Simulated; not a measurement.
# PdHgBr6Rb2, r2SCAN: a self-consistent calculation at fixed positions

Program: an electronic-structure code (development build), plane waves with its own PAW datasets. The cell is a known structure type with other elements put in, at an estimated volume. It was generated, and needn't be a real material.

## Input

Lengths are in Å, energies in eV and positions fractional. Keys for the starting density, mixing and convergence are left out.

```yaml
crystal:
  lattice:
    - [0.0, 7.652387, 0.0]
    - [7.652387, 0.0, 0.0]
    - [3.826194, 3.826194, -5.598228]
  atoms:
    - { symbol: Pd, position: [0.0, 0.0, 0.0] }
    - { symbol: Hg, position: [0.5, 0.5, 0.0] }
    - { symbol: Br, position: [0.288, 0.288, 0.424] }
    - { symbol: Br, position: [0.712, 0.712, 0.576] }
    - { symbol: Rb, position: [0.75, 0.25, 0.5] }
    - { symbol: Rb, position: [0.25, 0.75, 0.5] }
    - { symbol: Br, position: [0.218, 0.218, 0.0] }
    - { symbol: Br, position: [0.218, 0.782, 0.0] }
    - { symbol: Br, position: [0.782, 0.782, 0.0] }
    - { symbol: Br, position: [0.782, 0.218, 0.0] }
kpoints:
  mp_grid: { grid: [3, 3, 3], shift: [0.0, 0.0, 0.0] }
magnetization:
  spin_polarized: false
scf:
  occupations: { method: fermi_dirac, width: 0.0163 }
  lower_state_search: "off"
hamiltonian:
  pseudopotentials: { kind: paw }
  xc: r2scan
basis:
  ecutwfc: 500
```

## Result

- Free energy: -44137.4352 eV per cell, -4413.7435 eV per atom (its zero depends on the PAW datasets)
- Energy extrapolated to zero smearing: -44137.4352 eV per cell
- Valence electrons: 98
- k-points at the start of the run: 6
- Spin: not polarised

Electrons near each atom are the smooth valence density's integral over a sphere (radii in Å: Pd 1.40, Hg 1.40, Br 1.40, Rb 1.40). The spheres may overlap, only waves up to 11 Å⁻¹ are summed, and the values aren't ionic charges.

| Atom | Electrons |
|---|---|
| Pd 1 | 17.56 |
| Hg 2 | 18.68 |
| Br 3 | 6.17 |
| Br 4 | 6.17 |
| Rb 5 | 7.42 |
| Rb 6 | 7.42 |
| Br 7 | 6.20 |
| Br 8 | 6.20 |
| Br 9 | 6.20 |
| Br 10 | 6.20 |

Long-wave Fourier components of the smooth valence density, as its integral over the cell times exp(-iG·r), in electrons:

| h k l | d, Å | Re | Im |
|---|---|---|---|
| 0 1 1 | 6.318 | 0.37 | 0.00 |
| 1 0 1 | 6.318 | 0.37 | 0.00 |
| 0 1 0 | 6.318 | 0.37 | 0.00 |
| 1 0 0 | 6.318 | 0.37 | 0.00 |
| 0 0 1 | 5.598 | 31.4 | 0.00 |
| 1 1 1 | 5.411 | 30.5 | 0.00 |
| 1 -1 0 | 5.411 | 30.5 | 0.00 |
| 1 1 2 | 3.891 | 32.4 | 0.00 |
| 1 1 0 | 3.891 | 32.4 | 0.00 |
| 1 -1 1 | 3.891 | 32.4 | 0.00 |
| 1 -1 -1 | 3.891 | 32.4 | 0.00 |
| 0 2 1 | 3.826 | 31.9 | 0.00 |
| 2 0 1 | 3.826 | 31.9 | 0.00 |
| 0 1 -1 | 3.354 | 6.34 | 0.00 |

This state isn't known to be the ground state.
